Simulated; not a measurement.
# Na2CdIn, HSE06 with spin-orbit coupling: a self-consistent calculation at fixed positions

Program: an electronic-structure code (development build), plane waves with its own PAW datasets. The cell is a known structure type with other elements put in, then strained and with its atoms displaced. It was generated, and needn't be a real material.

## Input

Lengths are in Å, energies in eV and positions fractional. Keys for the starting density, mixing and convergence are left out.

```yaml
crystal:
  lattice:
    - [0.128565, 3.634955, 3.487183]
    - [3.584089, 0.04159, 3.574159]
    - [3.464773, 3.602614, 0.160906]
  atoms:
    - { symbol: Na, position: [0.506691, 0.513835, 0.502057] }
    - { symbol: Cd, position: [0.762052, 0.752943, 0.741086] }
    - { symbol: In, position: [0.997716, 0.004527, 0.993395] }
    - { symbol: Na, position: [0.241166, 0.253569, 0.254255] }
kpoints:
  mp_grid: { grid: [3, 3, 3], shift: [0, 0, 0] }
magnetization:
  noncollinear: true
  spin_orbit: true
scf:
  occupations: { method: gaussian, width: 0.0278 }
hamiltonian:
  pseudopotentials: { kind: paw_fr }
  xc: hse06
basis:
  ecutwfc: 420
```

## Result

The hybrid ran on the mesh above. Its free energy and density were then corrected to a 5×5×5 mesh, by adding the change that a PBE run showed between the two meshes.

- Free energy: -16830.5070 eV per cell, -4207.6268 eV per atom (its zero depends on the PAW datasets)
- Valence electrons: 51
- k-points at the start of the run: 14
- Spin: spinor wavefunctions, with every site's spin moment under 0.01 μB

Electrons near each atom are the smooth valence density's integral over a sphere (radii in Å: Na 1.40, Cd 1.40, In 1.40). The spheres may overlap, only waves up to 11 Å⁻¹ are summed, and the values aren't ionic charges.

| Atom | Electrons |
|---|---|
| Na 1 | 8.37 |
| Cd 2 | 18.78 |
| In 3 | 11.50 |
| Na 4 | 8.39 |

Long-wave Fourier components of the smooth valence density, as its integral over the cell times exp(-iG·r), in electrons:

| h k l | d, Å | Re | Im |
|---|---|---|---|
| 1 1 1 | 4.172 | 1.57 | -7.30 |
| 0 1 0 | 4.108 | 2.25 | 8.93 |
| 1 0 0 | 3.965 | 3.58 | 8.79 |
| 0 0 1 | 3.917 | 0.86 | 8.79 |
| 1 0 1 | 3.597 | -6.29 | 0.21 |
| 0 1 1 | 3.454 | -6.21 | -0.79 |
| 1 1 0 | 3.443 | -6.18 | 0.14 |
| 1 2 1 | 2.531 | 30.2 | -2.16 |
| 2 1 1 | 2.514 | 30.0 | -1.81 |
| 1 1 2 | 2.493 | 29.9 | -0.42 |
| 1 -1 0 | 2.489 | 29.9 | 0.35 |
| 0 1 -1 | 2.462 | 29.7 | -1.71 |
| 1 0 -1 | 2.355 | 28.6 | -1.30 |
| 2 1 2 | 2.181 | 0.51 | 6.05 |

This state isn't known to be the ground state.
